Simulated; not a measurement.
# BC2N, PBE: a self-consistent calculation at fixed positions

Program: an electronic-structure code (development build), plane waves with its own PAW datasets. The cell is disordered. It was generated, and needn't be a real material.

## Input

Lengths are in Å, energies in eV and positions fractional. Keys for the starting density, mixing and convergence are left out.

```yaml
crystal:
  lattice:
    - [2.862178, 0.105257, -0.038901]
    - [0.188674, 3.037486, 0.378378]
    - [0.206225, 0.270902, 2.979008]
  atoms:
    - { symbol: B, position: [0.232066, 0.501658, 0.120757] }
    - { symbol: C, position: [0.118784, 0.93753, 0.520538] }
    - { symbol: C, position: [0.721502, 0.966197, 0.033823] }
    - { symbol: "N", position: [0.653687, 0.554465, 0.606638] }
kpoints:
  mp_grid: { grid: [6, 6, 6], shift: [0.5, 0.0, 0.0] }
magnetization:
  spin_polarized: false
scf:
  occupations: { method: fermi_dirac }
  lower_state_search: "off"
hamiltonian:
  pseudopotentials: { kind: paw }
  xc: pbe
basis:
  ecutwfc: 420
```

## Result

- Free energy: -1028.2704 eV per cell, -257.0676 eV per atom (its zero depends on the PAW datasets)
- Energy extrapolated to zero smearing: -1028.2486 eV per cell
- Valence electrons: 16
- k-points at the start of the run: 108
- Spin: not polarised

Electrons near each atom are the smooth valence density's integral over a sphere (radii in Å: B 1.15, C 1.06, N 1.02). The spheres may overlap, only waves up to 11 Å⁻¹ are summed, and the values aren't ionic charges.

| Atom | Electrons |
|---|---|
| B 1 | 2.87 |
| C 2 | 3.75 |
| C 3 | 3.70 |
| N 4 | 4.81 |

Long-wave Fourier components of the smooth valence density, as the integral over the cell of the density times exp(-iG·r), in electrons:

| h k l | d, Å | Re | Im |
|---|---|---|---|
| 0 1 0 | 2.983 | -0.06 | 2.35 |
| 0 0 1 | 2.925 | -1.64 | 0.94 |
| 1 0 0 | 2.849 | -0.50 | 2.05 |
| 0 1 1 | 2.353 | 0.90 | -1.97 |
| 1 1 0 | 2.155 | 1.25 | -0.89 |
| 1 0 1 | 2.082 | -1.22 | -0.33 |
| 1 0 -1 | 2.002 | 0.88 | 0.87 |
| 1 -1 0 | 1.977 | 2.04 | -0.75 |
| 1 1 1 | 1.909 | -0.13 | 3.44 |
| 0 1 -1 | 1.897 | 1.61 | 0.40 |
| 1 -1 -1 | 1.732 | -2.23 | 1.37 |
| 1 1 -1 | 1.601 | -1.97 | 1.41 |
| 1 -1 1 | 1.558 | -0.35 | 2.17 |
| 0 2 0 | 1.492 | 1.45 | -0.24 |

This state isn't known to be the ground state.
